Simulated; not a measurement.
# Si4O2N4, PBE: a self-consistent calculation at fixed positions

Program: an electronic-structure code (development build), plane waves with its own PAW datasets. The cell is a slab in vacuum. It was generated, and needn't be a real material.

## Input

Lengths are in Å, energies in eV and positions fractional. Keys for the starting density, mixing and convergence are left out.

```yaml
crystal:
  lattice:
    - [5.241268, 0.0, 0.0]
    - [3.023891, 4.534199, 0.0]
    - [0.0, 0.0, 14.827834]
  atoms:
    - { symbol: Si, position: [0.304139, 0.054132, 0.054196] }
    - { symbol: Si, position: [0.676032, 0.961047, 0.225401] }
    - { symbol: Si, position: [0.985129, 0.661747, 0.054198] }
    - { symbol: Si, position: [0.023988, 0.299632, 0.232992] }
    - { symbol: O, position: [0.206098, 0.779146, 0.079091] }
    - { symbol: O, position: [0.763139, 0.215666, 0.241751] }
    - { symbol: "N", position: [0.339393, 0.059494, 0.27308] }
    - { symbol: "N", position: [0.658641, 0.92218, 0.10682] }
    - { symbol: "N", position: [0.92468, 0.62673, 0.276332] }
    - { symbol: "N", position: [0.095754, 0.332498, 0.103649] }
kpoints:
  mp_grid: { grid: [4, 4, 1], shift: [0.5, 0.0, 0.0] }
magnetization:
  spin_polarized: false
scf:
  occupations: { method: fermi_dirac }
  lower_state_search: "off"
hamiltonian:
  pseudopotentials: { kind: paw }
  xc: pbe
basis:
  ecutwfc: 420
```

## Result

- Free energy: -5213.4640 eV per cell, -521.3464 eV per atom (its zero depends on the PAW datasets)
- Energy extrapolated to zero smearing: -5213.3638 eV per cell
- Valence electrons: 48
- k-points at the start of the run: 8
- Spin: not polarised

Electrons near each atom are the smooth valence density's integral over a sphere (radii in Å: Si 1.40, O 0.95, N 1.02). The spheres may overlap, only waves up to 11 Å⁻¹ are summed, and the values aren't ionic charges.

| Atom | Electrons |
|---|---|
| Si 1 | 5.34 |
| Si 2 | 5.75 |
| Si 3 | 5.34 |
| Si 4 | 6.11 |
| O 5 | 5.76 |
| O 6 | 5.87 |
| N 7 | 5.15 |
| N 8 | 5.28 |
| N 9 | 4.96 |
| N 10 | 5.40 |

Long-wave Fourier components of the smooth valence density, as its integral over the cell times exp(-iG·r), in electrons:

| h k l | d, Å | Re | Im |
|---|---|---|---|
| 0 0 1 | 14.828 | 19.7 | -34.6 |
| 0 0 2 | 7.414 | -10.5 | -17.2 |
| 0 0 3 | 4.943 | 0.66 | -0.11 |
| 1 1 0 | 4.708 | -9.77 | -0.04 |
| 0 1 0 | 4.534 | 6.97 | -0.64 |
| 1 1 1 | 4.488 | -2.97 | 8.25 |
| 1 1 -1 | 4.488 | -2.26 | -6.57 |
| 1 0 0 | 4.361 | 6.81 | -0.54 |
| 0 1 1 | 4.336 | -0.20 | -1.78 |
| 0 1 -1 | 4.336 | 6.34 | 8.50 |
| 1 0 1 | 4.183 | 5.84 | -8.82 |
| 1 0 -1 | 4.183 | 0.41 | 0.33 |
| 1 1 2 | 3.975 | 3.98 | 2.90 |
| 1 1 -2 | 3.975 | 1.85 | -0.95 |

This state isn't known to be the ground state.
